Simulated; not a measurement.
# Co2Se2, a composed functional: a self-consistent calculation at fixed positions

Program: an electronic-structure code (development build), plane waves with its own PAW datasets. The cell is a known structure type with other elements put in, then strained and with its atoms displaced. It was generated, and needn't be a real material.

## Input

Lengths are in Å, energies in eV and positions fractional. Keys for the starting density, mixing and convergence are left out.

```yaml
crystal:
  lattice:
    - [1.987105, 3.113281, -0.020229]
    - [-1.888599, 3.056408, 0.133619]
    - [-0.212203, 0.090298, 5.080314]
  atoms:
    - { symbol: Co, position: [0.946792, 0.003671, 0.011737], spin: 3.0 }
    - { symbol: Co, position: [0.003715, 0.025636, 0.471009], spin: 3.0 }
    - { symbol: Se, position: [0.333642, 0.281155, 0.242909] }
    - { symbol: Se, position: [0.706304, 0.647915, 0.79094] }
kpoints:
  mp_grid: { grid: [3, 3, 2], shift: [0, 0, 0] }
magnetization:
  spin_polarized: true
scf:
  occupations: { method: fermi_dirac }
hamiltonian:
  pseudopotentials: { kind: paw }
  xc: { preset: r2scan0, exx: 0.104 }
basis:
  ecutwfc: 500
```

## Result

The hybrid ran on the mesh above. Its free energy and density were then corrected to a 5×6×4 mesh, by adding the change that an r2SCAN run showed between the two meshes.

- Free energy: -21216.4779 eV per cell, -5304.1195 eV per atom (its zero depends on the PAW datasets)
- Valence electrons: 66
- k-points at the start of the run: 10
- Spin: collinear
- Total spin moment of the cell: about 3.0 μB

Electrons near each atom are the smooth valence density's integral over a sphere (radii in Å: Co 1.39, Se 1.40). The spheres may overlap, only waves up to 11 Å⁻¹ are summed, and the values aren't ionic charges. The spin moments are the program's own, from other spheres that don't overlap.

| Atom | Electrons | Spin moment, μB |
|---|---|---|
| Co 1 | 17.15 | 1.40 |
| Co 2 | 16.80 | 1.77 |
| Se 3 | 15.51 | -0.04 |
| Se 4 | 15.35 | -0.06 |

Long-wave Fourier components of the smooth valence density, as the integral over the cell of the density times exp(-iG·r), in electrons:

| h k l | d, Å | Re | Im |
|---|---|---|---|
| 0 0 1 | 5.065 | 4.34 | -4.28 |
| 1 0 0 | 3.324 | 16.7 | 5.17 |
| 0 1 0 | 3.227 | 16.9 | -4.45 |
| 1 1 0 | 3.082 | 9.63 | 0.09 |
| 1 0 -1 | 2.845 | 17.2 | 7.12 |
| 0 1 1 | 2.838 | -20.1 | -3.82 |
| 1 0 1 | 2.717 | -19.4 | 5.71 |
| 1 1 1 | 2.679 | 12.1 | 2.72 |
| 0 1 -1 | 2.618 | 16.5 | 9.96 |
| 1 1 -1 | 2.590 | -15.8 | 5.34 |
| 0 0 2 | 2.533 | 3.99 | 6.35 |
| 0 1 2 | 2.084 | 21.5 | 0.37 |
| 1 0 -2 | 2.065 | 28.2 | 1.75 |
| 1 1 2 | 1.994 | 32.3 | 1.74 |

This state isn't known to be the ground state. The atoms' spin moments are those before the correction to the finer mesh.
